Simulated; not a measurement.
# Cu3VSe4, r2SCAN: a self-consistent calculation at fixed positions

Program: an electronic-structure code (development build), plane waves with its own PAW datasets. The cell is disordered. It was generated, and needn't be a real material.

## Input

Lengths are in Å, energies in eV and positions fractional. Keys for the starting density, mixing and convergence are left out.

```yaml
crystal:
  lattice:
    - [5.781723, -1.888521, -0.535109]
    - [-0.195312, 4.982021, -0.980981]
    - [-0.427128, -0.269779, 6.502238]
  atoms:
    - { symbol: Cu, position: [0.550132, 0.852047, 0.004184] }
    - { symbol: Cu, position: [0.360923, 0.309456, 0.104174] }
    - { symbol: Cu, position: [0.494525, 0.824391, 0.469027] }
    - { symbol: V, position: [0.942004, 0.855667, 0.761189] }
    - { symbol: Se, position: [0.841304, 0.403248, 0.98935] }
    - { symbol: Se, position: [0.170559, 0.417888, 0.674548] }
    - { symbol: Se, position: [0.766937, 0.335202, 0.382633] }
    - { symbol: Se, position: [0.011124, 0.974315, 0.279563] }
kpoints:
  mp_grid: { grid: [3, 4, 3], shift: [0.5, 0.5, 0.0] }
magnetization:
  spin_polarized: false
scf:
  occupations: { method: methfessel_paxton, width: 0.2207 }
  lower_state_search: "off"
hamiltonian:
  pseudopotentials: { kind: paw }
  xc: r2scan
basis:
  ecutwfc: 500
```

## Result

- Free energy: -44716.9301 eV per cell, -5589.6163 eV per atom (its zero depends on the PAW datasets)
- Energy extrapolated to zero smearing: -44716.9280 eV per cell
- Valence electrons: 134
- k-points at the start of the run: 18
- Spin: not polarised

Electrons near each atom are the smooth valence density's integral over a sphere (radii in Å: Cu 1.40, V 1.40, Se 1.40). The spheres may overlap, only waves up to 11 Å⁻¹ are summed, and the values aren't ionic charges.

| Atom | Electrons |
|---|---|
| Cu 1 | 18.07 |
| Cu 2 | 18.04 |
| Cu 3 | 17.97 |
| V 4 | 11.49 |
| Se 5 | 14.80 |
| Se 6 | 14.83 |
| Se 7 | 14.84 |
| Se 8 | 14.77 |

Long-wave Fourier components of the smooth valence density, as its integral over the cell times exp(-iG·r), in electrons:

| h k l | d, Å | Re | Im |
|---|---|---|---|
| 0 0 1 | 6.177 | 9.65 | -13.3 |
| 1 0 0 | 5.625 | -4.88 | 7.89 |
| 1 0 -1 | 4.734 | -12.7 | -9.35 |
| 0 1 0 | 4.599 | 1.62 | -2.54 |
| 1 -1 0 | 4.451 | 0.14 | 19.4 |
| 0 1 -1 | 4.349 | 8.63 | 1.38 |
| 1 -1 1 | 3.800 | -2.49 | -13.3 |
| 1 0 1 | 3.753 | -0.69 | 13.5 |
| 1 -1 -1 | 3.448 | 20.7 | -4.26 |
| 0 1 1 | 3.260 | -16.0 | -18.3 |
| 1 1 -1 | 3.167 | -4.40 | 23.5 |
| 0 0 2 | 3.089 | 19.1 | -0.64 |
| 1 1 0 | 3.053 | -12.0 | -11.6 |
| 1 0 -2 | 3.014 | -14.3 | 7.67 |

This state isn't known to be the ground state.
